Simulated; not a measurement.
# Ba3P3Na3, PBE: a self-consistent calculation at fixed positions

Program: an electronic-structure code (development build), plane waves with its own PAW datasets. The cell is strained, with displaced atoms. It was generated, and needn't be a real material.

## Input

Lengths are in Å, energies in eV and positions fractional. Keys for the starting density, mixing and convergence are left out.

```yaml
crystal:
  lattice:
    - [4.038031, 7.018557, 0.077779]
    - [-4.09172, 7.049555, 0.062915]
    - [0.008754, 0.047837, 4.71718]
  atoms:
    - { symbol: Ba, position: [0.589088, 0.416191, 0.503024] }
    - { symbol: Ba, position: [0.412659, 0.005715, 0.493166] }
    - { symbol: Ba, position: [0.996311, 0.587689, 0.496262] }
    - { symbol: P, position: [0.330928, 0.324781, 0.997703] }
    - { symbol: P, position: [0.670258, 0.665698, 0.999809] }
    - { symbol: Na, position: [0.236924, 0.763008, 0.005077] }
    - { symbol: Na, position: [0.772712, 0.99565, 0.985561] }
    - { symbol: Na, position: [0.002136, 0.228005, 0.997804] }
    - { symbol: P, position: [0.005216, 0.996906, 0.497556] }
kpoints:
  mp_grid: { grid: [3, 3, 4], shift: [0.0, 0.0, 0.0] }
magnetization:
  spin_polarized: false
scf:
  occupations: { method: fermi_dirac }
  lower_state_search: "off"
hamiltonian:
  pseudopotentials: { kind: paw }
  xc: pbe
basis:
  ecutwfc: 420
```

## Result

- Free energy: -24582.0920 eV per cell, -2731.3436 eV per atom (its zero depends on the PAW datasets)
- Energy extrapolated to zero smearing: -24582.0910 eV per cell
- Valence electrons: 72
- k-points at the start of the run: 19
- Spin: not polarised

Electrons near each atom are the smooth valence density's integral over a sphere (radii in Å: Ba 1.40, P 1.39, Na 1.40). The spheres may overlap, only waves up to 11 Å⁻¹ are summed, and the values aren't ionic charges.

| Atom | Electrons |
|---|---|
| Ba 1 | 7.35 |
| Ba 2 | 7.36 |
| Ba 3 | 7.36 |
| P 4 | 4.30 |
| P 5 | 4.31 |
| Na 6 | 8.29 |
| Na 7 | 8.29 |
| Na 8 | 8.30 |
| P 9 | 4.30 |

Long-wave Fourier components of the smooth valence density, as the integral over the cell of the density times exp(-iG·r), in electrons:

| h k l | d, Å | Re | Im |
|---|---|---|---|
| 0 1 0 | 7.062 | 4.61 | 0.12 |
| 1 1 0 | 7.033 | 4.11 | -0.33 |
| 1 0 0 | 7.015 | 4.74 | -0.05 |
| 0 0 1 | 4.716 | 8.36 | 0.27 |
| 1 2 0 | 4.075 | -3.35 | 3.55 |
| 1 -1 0 | 4.065 | -1.92 | 2.52 |
| 2 1 0 | 4.048 | -2.78 | -2.71 |
| 1 1 1 | 3.954 | 5.98 | 0.21 |
| 1 0 1 | 3.938 | 5.64 | -0.14 |
| 0 1 1 | 3.935 | 7.15 | 0.56 |
| 0 1 -1 | 3.910 | 6.26 | -0.23 |
| 1 0 -1 | 3.890 | 7.69 | -0.32 |
| 1 1 -1 | 3.881 | 7.30 | -0.14 |
| 0 2 0 | 3.531 | 1.75 | -0.89 |

This state isn't known to be the ground state.
